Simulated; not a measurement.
# SrRuO4, r2SCAN +U with spin-orbit coupling: a self-consistent calculation at fixed positions

Program: an electronic-structure code (development build), plane waves with its own PAW datasets. The cell is a crystal's, with a point defect. It was generated, and needn't be a real material.

## Input

Lengths are in Å, energies in eV and positions fractional. Keys for the starting density, mixing and convergence are left out.

```yaml
crystal:
  lattice:
    - [0.006007, 3.874866, 0.000756]
    - [3.876543, 0.006007, 0.012871]
    - [1.920094, 1.939192, -6.375357]
  atoms:
    - { symbol: Sr, position: [0.654525, 0.654057, 0.681494] }
    - { symbol: Ru, position: [0.941021, 0.980241, 0.042538], spin: 2, spin_axis: [0.00155, 1.0, 0.0002] }
    - { symbol: O, position: [0.483476, 0.963244, 0.018775] }
    - { symbol: O, position: [0.027092, 0.589021, 0.995615] }
    - { symbol: O, position: [0.113708, 0.14858, 0.676401] }
    - { symbol: O, position: [0.829098, 0.778703, 0.353941] }
kpoints:
  mp_grid: { grid: [5, 5, 3], shift: [0.5, 0.0, 0.0] }
magnetization:
  noncollinear: true
  spin_orbit: true
scf:
  occupations: { method: fermi_dirac }
hamiltonian:
  pseudopotentials: { kind: paw_fr }
  xc: r2scan
  hubbard:
    projectors: all-electron-ortho-atomic
    sites: [{ species: Ru, l: d, u_eff: 0.73 }]
basis:
  ecutwfc: 500
```

## Result

- Free energy: -11704.9212 eV per cell, -1950.8202 eV per atom (its zero depends on the PAW datasets)
- Energy extrapolated to zero smearing: -11704.8584 eV per cell
- Valence electrons: 50
- k-points at the start of the run: 75
- Spin: spinor wavefunctions
- Total spin moment of the cell: about (0.0, 2.9, 0.0) μB

Electrons near each atom are the smooth valence density's integral over a sphere (radii in Å: Sr 1.40, Ru 1.40, O 0.95). The spheres may overlap, only waves up to 11 Å⁻¹ are summed, and the values aren't ionic charges. The spin moments are the program's own, under a smooth weight round each atom that overlaps its neighbours', so an atom can show some of a neighbour's spin and they needn't add up to the total.

| Atom | Electrons | Spin moment (x, y, z), μB |
|---|---|---|
| Sr 1 | 8.16 | 0.00, 0.02, 0.00 |
| Ru 2 | 16.04 | 0.00, 1.33, 0.00 |
| O 3 | 5.71 | 0.00, 0.34, 0.00 |
| O 4 | 5.85 | 0.00, 0.51, 0.00 |
| O 5 | 5.49 | 0.00, 0.41, 0.00 |
| O 6 | 5.56 | 0.00, 0.49, 0.00 |

Eigenvalues of the Hubbard occupation matrices (spin and orbital together):

- Ru 2 4d: 0.40 0.44 0.46 0.48 0.50 0.52 0.54 0.83 0.92 0.95

Long-wave Fourier components of the smooth valence density, as its integral over the cell times exp(-iG·r), in electrons:

| h k l | d, Å | Re | Im |
|---|---|---|---|
| 0 0 1 | 6.382 | 15.2 | 3.68 |
| 0 1 0 | 3.716 | 12.2 | 10.8 |
| 1 0 0 | 3.708 | 13.0 | 8.46 |
| 1 0 1 | 3.707 | 11.1 | -4.11 |
| 0 1 1 | 3.702 | 14.2 | -2.57 |
| 0 0 2 | 3.191 | 10.2 | -8.72 |
| 0 1 -1 | 2.875 | 4.95 | 5.37 |
| 1 0 -1 | 2.865 | 3.25 | 1.96 |
| 1 0 2 | 2.864 | 4.76 | -1.76 |
| 0 1 2 | 2.856 | 4.51 | -2.29 |
| 1 1 1 | 2.745 | 13.3 | 6.67 |
| 1 -1 0 | 2.736 | 12.6 | 0.66 |
| 1 1 0 | 2.526 | -4.35 | 0.19 |
| 1 -1 1 | 2.519 | -6.63 | 3.39 |

This state isn't known to be the ground state.
